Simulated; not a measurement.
# AuPbTbNaRhZn2F6, PBE: a self-consistent calculation at fixed positions

Program: an electronic-structure code (development build), plane waves with its own PAW datasets. The cell is a stack of two films. It was generated, and needn't be a real material.

## Input

Lengths are in Å, energies in eV and positions fractional. Keys for the starting density, mixing and convergence are left out.

```yaml
crystal:
  lattice:
    - [4.976687, 0.036638, -0.010737]
    - [-2.456614, 4.375929, 0.039131]
    - [-0.019076, 0.069264, 9.083791]
  atoms:
    - { symbol: Au, position: [0.122179, 0.615318, 0.195662] }
    - { symbol: Pb, position: [0.782906, 0.953971, 0.094573] }
    - { symbol: Tb, position: [0.444056, 0.28557, 0.293772] }
    - { symbol: Na, position: [0.940012, 0.823313, 0.492048] }
    - { symbol: Rh, position: [0.269415, 0.494376, 0.75779] }
    - { symbol: Zn, position: [0.946935, 0.829151, 0.893848] }
    - { symbol: Zn, position: [0.597785, 0.152467, 0.628932] }
    - { symbol: F, position: [0.434229, 0.807348, 0.882355] }
    - { symbol: F, position: [0.433283, 0.33524, 0.882994] }
    - { symbol: F, position: [0.118417, 0.175563, 0.631842] }
    - { symbol: F, position: [0.120929, 0.642574, 0.627948] }
    - { symbol: F, position: [0.589204, 0.64699, 0.631535] }
    - { symbol: F, position: [0.973675, 0.339544, 0.883367] }
kpoints:
  mp_grid: { grid: [4, 4, 2], shift: [0.5, 0.0, 0.0] }
magnetization:
  spin_polarized: false
scf:
  occupations: { method: fermi_dirac }
  lower_state_search: "off"
hamiltonian:
  pseudopotentials: { kind: paw }
  xc: pbe
basis:
  ecutwfc: 420
```

## Result

- Free energy: -54364.7680 eV per cell, -4181.9052 eV per atom (its zero depends on the PAW datasets)
- Energy extrapolated to zero smearing: -54364.2903 eV per cell
- Valence electrons: 144
- k-points at the start of the run: 16
- Spin: not polarised

Electrons near each atom are the smooth valence density's integral over a sphere (radii in Å: Au 1.40, Pb 1.40, Tb 1.40, Na 1.40, Rh 1.40, Zn 1.40, F 0.96). The spheres may overlap, only waves up to 11 Å⁻¹ are summed, and the values aren't ionic charges.

| Atom | Electrons |
|---|---|
| Au 1 | 17.85 |
| Pb 2 | 12.22 |
| Tb 3 | 16.84 |
| Na 4 | 8.92 |
| Rh 5 | 19.28 |
| Zn 6 | 11.24 |
| Zn 7 | 10.94 |
| F 8 | 6.82 |
| F 9 | 6.81 |
| F 10 | 6.82 |
| F 11 | 6.91 |
| F 12 | 6.84 |
| F 13 | 6.89 |

Long-wave Fourier components of the smooth valence density, as its integral over the cell times exp(-iG·r), in electrons:

| h k l | d, Å | Re | Im |
|---|---|---|---|
| 0 0 1 | 9.083 | 6.40 | 18.3 |
| 0 0 2 | 4.542 | -23.9 | -9.88 |
| 0 1 0 | 4.394 | -13.5 | 4.98 |
| 1 0 0 | 4.357 | 4.40 | -16.1 |
| 1 -1 0 | 4.303 | 5.33 | 4.40 |
| 0 1 1 | 3.979 | -0.31 | 3.73 |
| 1 0 1 | 3.934 | 12.1 | 0.48 |
| 0 1 -1 | 3.932 | 1.91 | 12.3 |
| 1 0 -1 | 3.923 | 3.41 | 2.61 |
| 1 -1 -1 | 3.906 | 16.0 | 9.47 |
| 1 -1 1 | 3.872 | -20.8 | 19.4 |
| 0 1 2 | 3.182 | 33.5 | 8.69 |
| 1 0 2 | 3.150 | 18.7 | 21.0 |
| 1 -1 -2 | 3.142 | -2.97 | -20.2 |

This state isn't known to be the ground state.
